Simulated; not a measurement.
# Ga3Mg3La3, r2SCAN: a self-consistent calculation at fixed positions

Program: an electronic-structure code (development build), plane waves with its own PAW datasets. The cell is strained, with displaced atoms. It was generated, and needn't be a real material.

## Input

Lengths are in Å, energies in eV and positions fractional. Keys for the starting density, mixing and convergence are left out.

```yaml
crystal:
  lattice:
    - [7.624336, 0.084905, -0.000913]
    - [-3.738638, 6.527841, 0.027525]
    - [-0.000552, 0.018897, 4.678136]
  atoms:
    - { symbol: Ga, position: [0.292338, 0.621417, 0.419297] }
    - { symbol: Ga, position: [0.640698, 0.269967, 0.462224] }
    - { symbol: Ga, position: [0.978694, 0.005984, 0.96194] }
    - { symbol: Mg, position: [0.189341, 0.002173, 0.413106] }
    - { symbol: Mg, position: [0.751275, 0.771877, 0.477358] }
    - { symbol: Mg, position: [0.948088, 0.220371, 0.587488] }
    - { symbol: La, position: [0.549375, 0.989005, 0.042182] }
    - { symbol: La, position: [0.412327, 0.401841, 0.002592] }
    - { symbol: La, position: [0.006567, 0.546148, 0.029324] }
kpoints:
  mp_grid: { grid: [3, 3, 4], shift: [0.0, 0.5, 0.0] }
magnetization:
  spin_polarized: false
scf:
  occupations: { method: fermi_dirac }
  lower_state_search: "off"
hamiltonian:
  pseudopotentials: { kind: paw }
  xc: r2scan
basis:
  ecutwfc: 500
```

## Result

- Free energy: -35946.7724 eV per cell, -3994.0858 eV per atom (its zero depends on the PAW datasets)
- Energy extrapolated to zero smearing: -35946.7257 eV per cell
- Valence electrons: 102
- k-points at the start of the run: 19
- Spin: not polarised

Electrons near each atom are the smooth valence density's integral over a sphere (radii in Å: Ga 1.40, Mg 1.40, La 1.40). The spheres may overlap, only waves up to 11 Å⁻¹ are summed, and the values aren't ionic charges.

| Atom | Electrons |
|---|---|
| Ga 1 | 12.14 |
| Ga 2 | 12.15 |
| Ga 3 | 12.09 |
| Mg 4 | 8.94 |
| Mg 5 | 8.86 |
| Mg 6 | 9.11 |
| La 7 | 8.26 |
| La 8 | 8.18 |
| La 9 | 8.24 |

Long-wave Fourier components of the smooth valence density, as its integral over the cell times exp(-iG·r), in electrons:

| h k l | d, Å | Re | Im |
|---|---|---|---|
| 1 0 0 | 6.658 | 6.20 | 0.65 |
| 0 1 0 | 6.569 | 7.11 | -6.06 |
| 1 -1 0 | 6.530 | 1.26 | 6.18 |
| 0 0 1 | 4.678 | -12.0 | -9.86 |
| 1 0 1 | 3.835 | -1.64 | 5.21 |
| 1 1 0 | 3.834 | 18.3 | 7.19 |
| 0 1 1 | 3.825 | 10.9 | 3.49 |
| 1 0 -1 | 3.821 | 12.3 | -11.1 |
| 2 -1 0 | 3.812 | 14.1 | 6.65 |
| 1 -1 -1 | 3.811 | 12.1 | -5.61 |
| 0 1 -1 | 3.796 | -2.18 | -1.55 |
| 1 -1 1 | 3.795 | 1.81 | 5.47 |
| 1 -2 0 | 3.761 | 21.0 | -12.7 |
| 2 0 0 | 3.329 | 2.68 | -1.54 |

This state isn't known to be the ground state.
